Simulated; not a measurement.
# Si2Os2Ho, PBE +U: a self-consistent calculation at fixed positions

Program: an electronic-structure code (development build), plane waves with its own PAW datasets. The cell matches entry 1538240 of the Crystallography Open Database, at 0.996 times its volume per atom.

## Input

Lengths are in Å, energies in eV and positions fractional. Keys for the starting density, mixing and convergence are left out.

```yaml
crystal:
  lattice:
    - [-2.05982274, 2.05982274, 4.82755818]
    - [2.05982274, -2.05982274, 4.82755818]
    - [2.05982274, 2.05982274, -4.82755818]
  atoms:
    - { symbol: Si, position: [0.381, 0.381, 0.0] }
    - { symbol: Si, position: [0.619, 0.619, 0.0] }
    - { symbol: Os, position: [0.75, 0.25, 0.5], spin: 2.0 }
    - { symbol: Os, position: [0.25, 0.75, 0.5], spin: 2.0 }
    - { symbol: Ho, position: [0.0, 0.0, 0.0], spin: 4.0 }
kpoints:
  mp_grid: { grid: [5, 5, 6], shift: [0.5, 0.5, 0.0] }
magnetization:
  spin_polarized: true
scf:
  occupations: { method: fermi_dirac }
hamiltonian:
  pseudopotentials: { kind: paw }
  xc: pbe
  hubbard:
    projectors: atomic
    sites:
      - { species: Ho, l: f, u_eff: 2.83 }
      - { species: Os, l: d, u_eff: 3.68 }
basis:
  ecutwfc: 420
```

## Result

- Free energy: -35357.7052 eV per cell, -7071.5410 eV per atom (its zero depends on the PAW datasets)
- Energy extrapolated to zero smearing: -35357.6518 eV per cell
- Valence electrons: 61
- k-points at the start of the run: 76 (the crystal's symmetry wasn't imposed)
- Spin: collinear
- Total spin moment of the cell: about 4.0 μB

Electrons near each atom are the smooth valence density's integral over a sphere (radii in Å: Si 1.40, Os 1.40, Ho 1.40). The spheres may overlap, only waves up to 11 Å⁻¹ are summed, and the values aren't ionic charges. The spin moments are the program's own, from other spheres that don't overlap.

| Atom | Electrons | Spin moment, μB |
|---|---|---|
| Si 1 | 4.12 | 0.00 |
| Si 2 | 4.12 | 0.00 |
| Os 3 | 15.21 | 0.00 |
| Os 4 | 15.21 | 0.00 |
| Ho 5 | 18.78 | 3.94 |

Long-wave Fourier components of the smooth valence density, as its integral over the cell times exp(-iG·r), in electrons:

| h k l | d, Å | Re | Im |
|---|---|---|---|
| 1 1 -1 | 4.828 | -8.14 | 0.00 |
| 0 1 0 | 3.789 | 12.8 | 0.00 |
| 0 1 -1 | 3.789 | 12.8 | 0.00 |
| 1 0 0 | 3.789 | 12.8 | 0.00 |
| 1 0 -1 | 3.789 | 12.8 | 0.00 |
| 0 0 1 | 2.913 | -2.66 | 0.00 |
| 1 -1 0 | 2.913 | -2.66 | 0.00 |
| 1 2 -2 | 2.536 | 12.5 | 0.00 |
| 1 2 -1 | 2.536 | 12.5 | 0.00 |
| 2 1 -2 | 2.536 | 12.5 | 0.00 |
| 2 1 -1 | 2.536 | 12.5 | 0.00 |
| 0 2 -1 | 2.494 | 26.3 | 0.00 |
| 1 1 0 | 2.494 | 26.3 | 0.00 |
| 1 1 -2 | 2.494 | 26.3 | 0.00 |

This state isn't known to be the ground state. An open f shell has many self-consistent states, and a run often ends in a higher one.
